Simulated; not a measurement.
# CuKF3, PBE with spin-orbit coupling: a self-consistent calculation at fixed positions

Program: an electronic-structure code (development build), plane waves with its own PAW datasets. The cell is a known structure type with other elements put in, at an estimated volume. It was generated, and needn't be a real material.

## Input

Lengths are in Å, energies in eV and positions fractional. Keys for the starting density, mixing and convergence are left out.

```yaml
crystal:
  lattice:
    - [4.138813, 0.0, 0.0]
    - [0.0, 4.138813, 0.0]
    - [0.0, 0.0, 4.138813]
  atoms:
    - { symbol: Cu, position: [0.0, 0.0, 0.0], spin: 1, spin_axis: [1.0, 0.0, 0.0] }
    - { symbol: K, position: [0.5, 0.5, 0.5] }
    - { symbol: F, position: [0.5, 0.0, 0.0] }
    - { symbol: F, position: [0.0, 0.5, 0.0] }
    - { symbol: F, position: [0.0, 0.0, 0.5] }
kpoints:
  mp_grid: { grid: [4, 4, 4], shift: [0.5, 0.5, 0.5] }
magnetization:
  noncollinear: true
  spin_orbit: true
scf:
  occupations: { method: fermi_dirac }
hamiltonian:
  pseudopotentials: { kind: paw_fr }
  xc: pbe
basis:
  ecutwfc: 420
```

## Result

- Free energy: -10590.5679 eV per cell, -2118.1136 eV per atom (its zero depends on the PAW datasets)
- Energy extrapolated to zero smearing: -10590.5377 eV per cell
- Valence electrons: 49
- k-points at the start of the run: 6
- Spin: spinor wavefunctions
- Total spin moment of the cell: about (0.2, 0.0, 0.0) μB

Electrons near each atom are the smooth valence density's integral over a sphere (radii in Å: Cu 1.40, K 1.40, F 0.96). The spheres may overlap, only waves up to 11 Å⁻¹ are summed, and the values aren't ionic charges. The spin moments are the program's own, under a smooth weight round each atom that overlaps its neighbours', so an atom can show some of a neighbour's spin and they needn't add up to the total.

| Atom | Electrons | Spin moment (x, y, z), μB |
|---|---|---|
| Cu 1 | 18.44 | 0.15, 0.00, 0.00 |
| K 2 | 7.83 | 0.00, 0.00, 0.00 |
| F 3 | 6.68 | 0.03, 0.00, 0.00 |
| F 4 | 6.68 | 0.03, 0.00, 0.00 |
| F 5 | 6.68 | 0.03, 0.00, 0.00 |

Long-wave Fourier components of the smooth valence density, as the integral over the cell of the density times exp(-iG·r), in electrons:

| h k l | d, Å | Re | Im |
|---|---|---|---|
| 0 0 1 | 4.139 | 15.9 | 0.00 |
| 0 1 0 | 4.139 | 15.9 | 0.00 |
| 1 0 0 | 4.139 | 15.9 | 0.00 |
| 0 1 1 | 2.927 | 13.7 | 0.00 |
| 0 1 -1 | 2.927 | 13.7 | 0.00 |
| 1 0 1 | 2.927 | 13.7 | 0.00 |
| 1 0 -1 | 2.927 | 13.7 | 0.00 |
| 1 1 0 | 2.927 | 13.7 | 0.00 |
| 1 -1 0 | 2.927 | 13.7 | 0.00 |
| 1 1 1 | 2.389 | -5.21 | 0.00 |
| 1 1 -1 | 2.389 | -5.21 | 0.00 |
| 1 -1 1 | 2.389 | -5.21 | 0.00 |
| 1 -1 -1 | 2.389 | -5.21 | 0.00 |
| 0 0 2 | 2.069 | 27.2 | 0.00 |

This state isn't known to be the ground state.
